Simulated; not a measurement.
# YN, r2SCAN: a self-consistent calculation at fixed positions

Program: an electronic-structure code (development build), plane waves with its own PAW datasets. The cell is a known structure type with other elements put in, at an estimated volume. It was generated, and needn't be a real material.

## Input

Lengths are in Å, energies in eV and positions fractional. Keys for the starting density, mixing and convergence are left out.

```yaml
crystal:
  lattice:
    - [0.0, 2.471211, 2.471211]
    - [2.471211, 0.0, 2.471211]
    - [2.471211, 2.471211, 0.0]
  atoms:
    - { symbol: "Y", position: [0.0, 0.0, 0.0] }
    - { symbol: "N", position: [0.5, 0.5, 0.5] }
kpoints:
  mp_grid: { grid: [6, 6, 6], shift: [0.0, 0.0, 0.0] }
magnetization:
  spin_polarized: false
scf:
  occupations: { method: fermi_dirac }
  lower_state_search: "off"
hamiltonian:
  pseudopotentials: { kind: paw }
  xc: r2scan
basis:
  ecutwfc: 500
```

## Result

- Free energy: -4248.4595 eV per cell, -2124.2298 eV per atom (its zero depends on the PAW datasets)
- Energy extrapolated to zero smearing: -4248.4589 eV per cell
- Valence electrons: 16
- k-points at the start of the run: 16
- Spin: not polarised

Electrons near each atom are the smooth valence density's integral over a sphere (radii in Å: Y 1.40, N 1.02). The spheres may overlap, only waves up to 11 Å⁻¹ are summed, and the values aren't ionic charges.

| Atom | Electrons |
|---|---|
| Y 1 | 8.95 |
| N 2 | 4.85 |

Long-wave Fourier components of the smooth valence density, as its integral over the cell times exp(-iG·r), in electrons:

| h k l | d, Å | Re | Im |
|---|---|---|---|
| 0 0 1 | 2.853 | 1.58 | 0.00 |
| 0 1 0 | 2.853 | 1.58 | 0.00 |
| 1 0 0 | 2.853 | 1.58 | 0.00 |
| 1 1 1 | 2.853 | 1.58 | 0.00 |
| 0 1 1 | 2.471 | 7.04 | 0.00 |
| 1 0 1 | 2.471 | 7.04 | 0.00 |
| 1 1 0 | 2.471 | 7.04 | 0.00 |
| 0 1 -1 | 1.747 | 3.54 | 0.00 |
| 1 0 -1 | 1.747 | 3.54 | 0.00 |
| 1 1 2 | 1.747 | 3.54 | 0.00 |
| 1 2 1 | 1.747 | 3.54 | 0.00 |
| 1 -1 0 | 1.747 | 3.54 | 0.00 |
| 2 1 1 | 1.747 | 3.54 | 0.00 |
| 0 1 2 | 1.490 | 0.30 | 0.00 |

This state isn't known to be the ground state.
